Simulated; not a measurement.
# Y4Pt8, a composed functional: a self-consistent calculation at fixed positions

Program: an electronic-structure code (development build), plane waves with its own PAW datasets. The cell is a slab in vacuum. It was generated, and needn't be a real material.

## Input

Lengths are in Å, energies in eV and positions fractional. Keys for the starting density, mixing and convergence are left out.

```yaml
crystal:
  lattice:
    - [5.572835, 0.0, 0.0]
    - [-2.720242, -4.477246, 0.0]
    - [0.0, 0.0, 18.597312]
  atoms:
    - { symbol: "Y", position: [0.06905, 0.959018, 0.044667] }
    - { symbol: "Y", position: [0.40295, 0.671207, 0.28822] }
    - { symbol: "Y", position: [0.404112, 0.640179, 0.105903] }
    - { symbol: "Y", position: [0.743811, 0.350185, 0.348023] }
    - { symbol: Pt, position: [0.903287, 0.649729, 0.195821] }
    - { symbol: Pt, position: [0.237733, 0.380791, 0.445455] }
    - { symbol: Pt, position: [0.724933, 0.285692, 0.076746] }
    - { symbol: Pt, position: [0.067483, 0.01943, 0.323835] }
    - { symbol: Pt, position: [0.401715, 0.153312, 0.197141] }
    - { symbol: Pt, position: [0.734265, 0.874552, 0.44643] }
    - { symbol: Pt, position: [0.89576, 0.134598, 0.200868] }
    - { symbol: Pt, position: [0.247908, 0.892011, 0.444263] }
kpoints:
  mp_grid: { grid: [4, 4, 1], shift: [0.0, 0.0, 0.0] }
magnetization:
  spin_polarized: false
scf:
  occupations: { method: cold, width: 0.022 }
  lower_state_search: "off"
hamiltonian:
  pseudopotentials: { kind: paw }
  xc:
    exchange: { pbe: { weight: 1.0, kappa: 0.903, mu: 0.1337 } }
    correlation: pbesol
basis:
  ecutwfc: 420
```

## Result

- Free energy: -114431.1818 eV per cell, -9535.9318 eV per atom (its zero depends on the PAW datasets)
- Energy extrapolated to zero smearing: -114431.1807 eV per cell
- Valence electrons: 188
- k-points at the start of the run: 10
- Spin: not polarised

Electrons near each atom are the smooth valence density's integral over a sphere (radii in Å: Y 1.40, Pt 1.40). The spheres may overlap, only waves up to 11 Å⁻¹ are summed, and the values aren't ionic charges.

| Atom | Electrons |
|---|---|
| Y 1 | 8.77 |
| Y 2 | 8.86 |
| Y 3 | 8.86 |
| Y 4 | 8.81 |
| Pt 5 | 17.14 |
| Pt 6 | 16.98 |
| Pt 7 | 16.91 |
| Pt 8 | 17.03 |
| Pt 9 | 17.07 |
| Pt 10 | 16.89 |
| Pt 11 | 17.12 |
| Pt 12 | 16.94 |

Long-wave Fourier components of the smooth valence density, as its integral over the cell times exp(-iG·r), in electrons:

| h k l | d, Å | Re | Im |
|---|---|---|---|
| 0 0 1 | 18.597 | -15.3 | -121 |
| 0 0 2 | 9.299 | -2.85 | -0.20 |
| 0 0 3 | 6.199 | -29.9 | -37.8 |
| 1 0 0 | 4.763 | 16.3 | -1.52 |
| 1 -1 0 | 4.700 | 9.88 | -7.42 |
| 0 0 4 | 4.649 | 5.41 | 35.3 |
| 1 0 1 | 4.614 | 1.92 | 8.45 |
| 1 0 -1 | 4.614 | -3.84 | 35.1 |
| 1 -1 1 | 4.557 | -26.2 | -22.3 |
| 1 -1 -1 | 4.557 | -7.44 | -9.87 |
| 0 1 0 | 4.477 | 25.1 | -9.11 |
| 0 1 1 | 4.353 | -19.4 | -30.6 |
| 0 1 -1 | 4.353 | -0.36 | 0.28 |
| 1 0 2 | 4.239 | 10.8 | -3.52 |

This state isn't known to be the ground state.
